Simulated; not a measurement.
# Ca4Ce2, PBE +U: a self-consistent calculation at fixed positions

Program: an electronic-structure code (development build), plane waves with its own PAW datasets. The cell is a known structure type with other elements put in, then strained and with its atoms displaced. It was generated, and needn't be a real material.

## Input

Lengths are in Å, energies in eV and positions fractional. Keys for the starting density, mixing and convergence are left out.

```yaml
crystal:
  lattice:
    - [0.120984, 4.340381, 4.137768]
    - [3.969026, 0.152968, 4.105784]
    - [3.973601, 4.312972, 0.148393]
  atoms:
    - { symbol: Ca, position: [0.629599, 0.60503, 0.653988], spin: 0.0 }
    - { symbol: Ca, position: [0.10804, 0.650273, 0.615072], spin: 0.0 }
    - { symbol: Ca, position: [0.619416, 0.640361, 0.137649], spin: 0.0 }
    - { symbol: Ca, position: [0.615414, 0.141483, 0.660581], spin: 0.0 }
    - { symbol: Ce, position: [0.984847, 0.993357, 0.994505], spin: 1.0 }
    - { symbol: Ce, position: [0.259198, 0.247458, 0.233015], spin: 1.0 }
kpoints:
  mp_grid: { grid: [4, 4, 4], shift: [0.5, 0.5, 0.5] }
magnetization:
  spin_polarized: true
scf:
  occupations: { method: cold, width: 0.0854 }
hamiltonian:
  pseudopotentials: { kind: paw }
  xc: pbe
  hubbard:
    projectors: all-electron-ortho-atomic
    sites: [{ species: Ce, l: f, u_eff: 2.85 }]
basis:
  ecutwfc: 420
```

## Result

- Free energy: -20408.5420 eV per cell, -3401.4237 eV per atom (its zero depends on the PAW datasets)
- Energy extrapolated to zero smearing: -20408.5426 eV per cell
- Valence electrons: 64
- k-points at the start of the run: 32
- Spin: collinear
- Total spin moment of the cell: about 3.0 μB

Electrons near each atom are the smooth valence density's integral over a sphere (radii in Å: Ca 1.40, Ce 1.40). The spheres may overlap, only waves up to 11 Å⁻¹ are summed, and the values aren't ionic charges. The spin moments are the program's own, from other spheres that don't overlap.

| Atom | Electrons | Spin moment, μB |
|---|---|---|
| Ca 1 | 8.95 | 0.03 |
| Ca 2 | 8.95 | 0.04 |
| Ca 3 | 8.97 | 0.04 |
| Ca 4 | 8.99 | 0.04 |
| Ce 5 | 9.59 | 1.10 |
| Ce 6 | 9.63 | 1.07 |

Long-wave Fourier components of the smooth valence density, as its integral over the cell times exp(-iG·r), in electrons:

| h k l | d, Å | Re | Im |
|---|---|---|---|
| 1 1 1 | 4.852 | -4.91 | 0.54 |
| 1 0 0 | 4.659 | -3.13 | 3.82 |
| 0 0 1 | 4.624 | -0.39 | 4.34 |
| 0 1 0 | 4.624 | -2.48 | 3.19 |
| 1 0 1 | 4.246 | -3.66 | 0.74 |
| 1 1 0 | 4.043 | 0.87 | 1.28 |
| 0 1 1 | 3.908 | 2.40 | -0.72 |
| 2 1 1 | 2.993 | 8.87 | -0.53 |
| 1 1 2 | 2.919 | 8.23 | 2.05 |
| 0 1 -1 | 2.867 | 8.07 | -0.44 |
| 1 2 1 | 2.851 | 8.41 | 0.87 |
| 1 -1 0 | 2.834 | 8.38 | -2.42 |
| 1 0 -1 | 2.771 | 7.64 | 1.03 |
| 2 1 2 | 2.589 | 10.9 | -8.90 |

This state isn't known to be the ground state. An open f shell has many self-consistent states, and a run often ends in a higher one.
